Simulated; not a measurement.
# Si2Ir3Er, r2SCAN: a self-consistent calculation at fixed positions

Program: an electronic-structure code (development build), plane waves with its own PAW datasets. The cell is a known structure type with other elements put in, then strained and with its atoms displaced. It was generated, and needn't be a real material.

## Input

Lengths are in Å, energies in eV and positions fractional. Keys for the starting density, mixing and convergence are left out.

```yaml
crystal:
  lattice:
    - [5.929652, -0.106393, 0.020592]
    - [3.057067, -5.172751, 0.102559]
    - [0.059388, 0.059719, -3.260835]
  atoms:
    - { symbol: Si, position: [0.369946, 0.318865, 0.019905] }
    - { symbol: Si, position: [0.644563, 0.683883, 0.985807] }
    - { symbol: Ir, position: [0.471552, 0.500948, 0.49063] }
    - { symbol: Ir, position: [0.992192, 0.54106, 0.58572] }
    - { symbol: Ir, position: [0.478764, 0.057206, 0.468905] }
    - { symbol: Er, position: [0.01948, 0.991996, 0.942138] }
kpoints:
  mp_grid: { grid: [4, 4, 6], shift: [0.0, 0.5, 0.5] }
magnetization:
  spin_polarized: false
scf:
  occupations: { method: fermi_dirac }
  lower_state_search: standard
hamiltonian:
  pseudopotentials: { kind: paw }
  xc: r2scan
basis:
  ecutwfc: 500
```

## Result

- Free energy: -49223.0360 eV per cell, -8203.8393 eV per atom (its zero depends on the PAW datasets)
- Energy extrapolated to zero smearing: -49222.8163 eV per cell
- Valence electrons: 81
- k-points at the start of the run: 48
- Spin: not polarised

Electrons near each atom are the smooth valence density's integral over a sphere (radii in Å: Si 1.40, Ir 1.40, Er 1.40). The spheres may overlap, only waves up to 11 Å⁻¹ are summed, and the values aren't ionic charges.

| Atom | Electrons |
|---|---|
| Si 1 | 5.52 |
| Si 2 | 4.12 |
| Ir 3 | 16.50 |
| Ir 4 | 16.25 |
| Ir 5 | 16.61 |
| Er 6 | 19.93 |

Long-wave Fourier components of the smooth valence density, as its integral over the cell times exp(-iG·r), in electrons:

| h k l | d, Å | Re | Im |
|---|---|---|---|
| 1 1 0 | 5.211 | 2.69 | 7.37 |
| 0 1 0 | 5.114 | 1.92 | -0.35 |
| 1 0 0 | 5.048 | 1.39 | -5.79 |
| 0 0 1 | 3.259 | -13.6 | 8.22 |
| 1 2 0 | 3.003 | 7.22 | -0.96 |
| 2 1 0 | 2.963 | 6.80 | -5.85 |
| 1 -1 0 | 2.910 | 7.54 | -8.47 |
| 0 1 -1 | 2.795 | 23.0 | 2.65 |
| 1 0 1 | 2.778 | 21.7 | 13.0 |
| 1 1 -1 | 2.769 | 19.5 | -7.57 |
| 1 1 1 | 2.757 | 19.5 | -4.61 |
| 0 1 1 | 2.704 | 17.9 | 0.94 |
| 1 0 -1 | 2.700 | 21.5 | -10.9 |
| 2 2 0 | 2.606 | 35.7 | -6.09 |

This state isn't known to be the ground state.
